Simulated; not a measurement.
# B2Sn5Rh6, a composed functional: a self-consistent calculation at fixed positions

Program: an electronic-structure code (development build), plane waves with its own PAW datasets. The cell is disordered. It was generated, and needn't be a real material.

## Input

Lengths are in Å, energies in eV and positions fractional. Keys for the starting density, mixing and convergence are left out.

```yaml
crystal:
  lattice:
    - [5.777664, -0.38716, 0.377657]
    - [-0.197648, 6.859741, -0.396227]
    - [0.574686, -0.488991, 6.015962]
  atoms:
    - { symbol: B, position: [0.779793, 0.40524, 0.596118] }
    - { symbol: Sn, position: [0.502371, 0.5632, 0.876244] }
    - { symbol: Sn, position: [0.312846, 0.211844, 0.009448] }
    - { symbol: Sn, position: [0.526663, 0.161815, 0.423539] }
    - { symbol: B, position: [0.030223, 0.025377, 0.755002] }
    - { symbol: Sn, position: [0.825962, 0.695203, 0.416939] }
    - { symbol: Sn, position: [0.387323, 0.869116, 0.68546] }
    - { symbol: Rh, position: [0.291363, 0.779959, 0.254469] }
    - { symbol: Rh, position: [0.670571, 0.979254, 0.005265] }
    - { symbol: Rh, position: [0.968903, 0.689744, 0.861669] }
    - { symbol: Rh, position: [0.984313, 0.073143, 0.34058] }
    - { symbol: Rh, position: [0.831935, 0.369698, 0.095761] }
    - { symbol: Rh, position: [0.159348, 0.349479, 0.66084] }
kpoints:
  mp_grid: { grid: [3, 3, 3], shift: [0.0, 0.5, 0.5] }
magnetization:
  spin_polarized: false
scf:
  occupations: { method: fermi_dirac }
  lower_state_search: "off"
hamiltonian:
  pseudopotentials: { kind: paw }
  xc: { exchange: { pbe: 0.37, slater: 0.63 }, correlation: pbe }
basis:
  ecutwfc: 420
```

## Result

- Free energy: -67537.7158 eV per cell, -5195.2089 eV per atom (its zero depends on the PAW datasets)
- Energy extrapolated to zero smearing: -67537.5435 eV per cell
- Valence electrons: 178
- k-points at the start of the run: 14
- Spin: not polarised

Electrons near each atom are the smooth valence density's integral over a sphere (radii in Å: B 1.15, Sn 1.40, Rh 1.40). The spheres may overlap, only waves up to 11 Å⁻¹ are summed, and the values aren't ionic charges.

| Atom | Electrons |
|---|---|
| B 1 | 2.47 |
| Sn 2 | 12.46 |
| Sn 3 | 12.35 |
| Sn 4 | 12.42 |
| B 5 | 2.39 |
| Sn 6 | 12.26 |
| Sn 7 | 12.51 |
| Rh 8 | 16.08 |
| Rh 9 | 16.23 |
| Rh 10 | 16.14 |
| Rh 11 | 16.10 |
| Rh 12 | 16.01 |
| Rh 13 | 16.20 |

Long-wave Fourier components of the smooth valence density, as its integral over the cell times exp(-iG·r), in electrons:

| h k l | d, Å | Re | Im |
|---|---|---|---|
| 0 1 0 | 6.785 | 9.41 | 1.99 |
| 0 0 1 | 5.933 | 13.4 | -1.58 |
| 1 0 0 | 5.707 | 5.20 | -0.55 |
| 0 1 -1 | 4.776 | -1.13 | 19.6 |
| 1 -1 0 | 4.545 | -9.13 | -1.35 |
| 1 0 1 | 4.468 | 5.98 | 5.91 |
| 0 1 1 | 4.210 | -13.5 | -17.8 |
| 1 1 0 | 4.209 | -12.5 | -4.83 |
| 1 -1 1 | 4.032 | -10.5 | 12.5 |
| 1 0 -1 | 3.831 | -18.6 | 15.1 |
| 1 1 1 | 3.490 | -7.00 | -19.2 |
| 0 2 0 | 3.393 | -16.6 | -1.48 |
| 1 1 -1 | 3.379 | 5.40 | 26.3 |
| 1 -1 -1 | 3.295 | 0.01 | -8.32 |

This state isn't known to be the ground state.
